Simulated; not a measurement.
# H3LiEu, r2SCAN0: a self-consistent calculation at fixed positions

Program: an electronic-structure code (development build), plane waves with its own PAW datasets. The cell is strained, with displaced atoms. It was generated, and needn't be a real material.

## Input

Lengths are in Å, energies in eV and positions fractional. Keys for the starting density, mixing and convergence are left out.

```yaml
crystal:
  lattice:
    - [3.86117, -0.001292, -0.009649]
    - [-0.001292, 3.868663, -0.002792]
    - [-0.009649, -0.002792, 3.875414]
  atoms:
    - { symbol: H, position: [0.513555, 0.004353, 0.999719] }
    - { symbol: H, position: [0.001101, 0.513713, 0.993899] }
    - { symbol: H, position: [0.001926, 0.999661, 0.506968] }
    - { symbol: Li, position: [0.996137, 0.998082, 0.994748] }
    - { symbol: Eu, position: [0.502077, 0.519819, 0.49868], spin: 7.0 }
kpoints:
  mp_grid: { grid: [3, 3, 3], shift: [0, 0, 0] }
magnetization:
  spin_polarized: true
scf:
  occupations: { method: fermi_dirac, width: 0.0152 }
hamiltonian:
  pseudopotentials: { kind: paw }
  xc: r2scan0
basis:
  ecutwfc: 500
```

## Result

The hybrid ran on the mesh above. Its free energy and density were then corrected to a 5×5×5 mesh, by adding the change that an r2SCAN run showed between the two meshes.

- Free energy: -9033.9749 eV per cell, -1806.7950 eV per atom (its zero depends on the PAW datasets)
- Valence electrons: 23
- k-points at the start of the run: 14
- Spin: collinear
- Total spin moment of the cell: about 7.0 μB

Electrons near each atom are the smooth valence density's integral over a sphere (radii in Å: H 0.66, Li 1.40, Eu 1.40). The spheres may overlap, only waves up to 11 Å⁻¹ are summed, and the values aren't ionic charges. The spin moments are the program's own, from other spheres that don't overlap.

| Atom | Electrons | Spin moment, μB |
|---|---|---|
| H 1 | 0.65 | -0.02 |
| H 2 | 0.65 | -0.02 |
| H 3 | 0.65 | -0.02 |
| Li 4 | 3.02 | 0.00 |
| Eu 5 | 14.78 | 6.87 |

Long-wave Fourier components of the smooth valence density, as its integral over the cell times exp(-iG·r), in electrons:

| h k l | d, Å | Re | Im |
|---|---|---|---|
| 0 0 1 | 3.875 | -8.70 | 0.05 |
| 0 1 0 | 3.869 | -8.60 | 1.56 |
| 1 0 0 | 3.861 | -8.68 | 0.27 |
| 1 0 -1 | 2.742 | 10.1 | -0.20 |
| 0 1 -1 | 2.740 | 10.0 | -1.20 |
| 0 1 1 | 2.736 | 10.0 | -0.92 |
| 1 -1 0 | 2.734 | 10.0 | 1.00 |
| 1 1 0 | 2.732 | 10.0 | -1.02 |
| 1 0 1 | 2.728 | 10.1 | 0.19 |
| 1 1 -1 | 2.238 | -7.31 | 1.18 |
| 1 -1 -1 | 2.237 | -7.35 | -0.78 |
| 1 -1 1 | 2.231 | -7.30 | -0.78 |
| 1 1 1 | 2.228 | -7.28 | 1.16 |
| 0 0 2 | 1.938 | 8.61 | 0.19 |

This state isn't known to be the ground state.
